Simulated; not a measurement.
# TlCoCl4, a composed functional: a self-consistent calculation at fixed positions

Program: an electronic-structure code (development build), plane waves with its own PAW datasets. The cell is a known structure type with other elements put in, at an estimated volume. It was generated, and needn't be a real material.

## Input

Lengths are in Å, energies in eV and positions fractional. Keys for the starting density, mixing and convergence are left out.

```yaml
crystal:
  lattice:
    - [4.34769577, 0.0, 0.0]
    - [0.0, 4.34769577, 0.0]
    - [0.0, 0.0, 7.64135102]
  atoms:
    - { symbol: Tl, position: [0.5, 0.5, 0.5] }
    - { symbol: Co, position: [0.0, 0.0, 0.0] }
    - { symbol: Cl, position: [0.5, 0.0, 0.0] }
    - { symbol: Cl, position: [0.0, 0.5, 0.0] }
    - { symbol: Cl, position: [0.0, 0.0, 0.2737] }
    - { symbol: Cl, position: [0.0, 0.0, 0.7263] }
kpoints:
  mp_grid: { grid: [4, 4, 3], shift: [0.0, 0.0, 0.0] }
magnetization:
  spin_polarized: false
scf:
  occupations: { method: fermi_dirac, width: 0.0158 }
  lower_state_search: "off"
hamiltonian:
  pseudopotentials: { kind: paw }
  xc: { exchange: { b88: 0.63, slater: 0.37 }, correlation: lyp }
basis:
  ecutwfc: 420
```

## Result

- Free energy: -20663.8159 eV per cell, -3443.9693 eV per atom (its zero depends on the PAW datasets)
- Energy extrapolated to zero smearing: -20663.8080 eV per cell
- Valence electrons: 58
- k-points at the start of the run: 12
- Spin: not polarised

Electrons near each atom are the smooth valence density's integral over a sphere (radii in Å: Tl 1.40, Co 1.39, Cl 1.28). The spheres may overlap, only waves up to 11 Å⁻¹ are summed, and the values aren't ionic charges.

| Atom | Electrons |
|---|---|
| Tl 1 | 11.08 |
| Co 2 | 17.65 |
| Cl 3 | 6.32 |
| Cl 4 | 6.32 |
| Cl 5 | 6.28 |
| Cl 6 | 6.28 |

Long-wave Fourier components of the smooth valence density, as its integral over the cell times exp(-iG·r), in electrons:

| h k l | d, Å | Re | Im |
|---|---|---|---|
| 0 0 1 | 7.641 | 15.3 | 0.00 |
| 0 1 0 | 4.348 | 15.2 | 0.00 |
| 1 0 0 | 4.348 | 15.2 | 0.00 |
| 0 0 2 | 3.821 | 22.4 | 0.00 |
| 0 1 1 | 3.779 | 20.8 | 0.00 |
| 0 1 -1 | 3.779 | 20.8 | 0.00 |
| 1 0 1 | 3.779 | 20.8 | 0.00 |
| 1 0 -1 | 3.779 | 20.8 | 0.00 |
| 1 1 0 | 3.074 | 19.7 | 0.00 |
| 1 -1 0 | 3.074 | 19.7 | 0.00 |
| 0 1 2 | 2.870 | -0.75 | 0.00 |
| 0 1 -2 | 2.870 | -0.75 | 0.00 |
| 1 0 2 | 2.870 | -0.75 | 0.00 |
| 1 0 -2 | 2.870 | -0.75 | 0.00 |

This state isn't known to be the ground state.
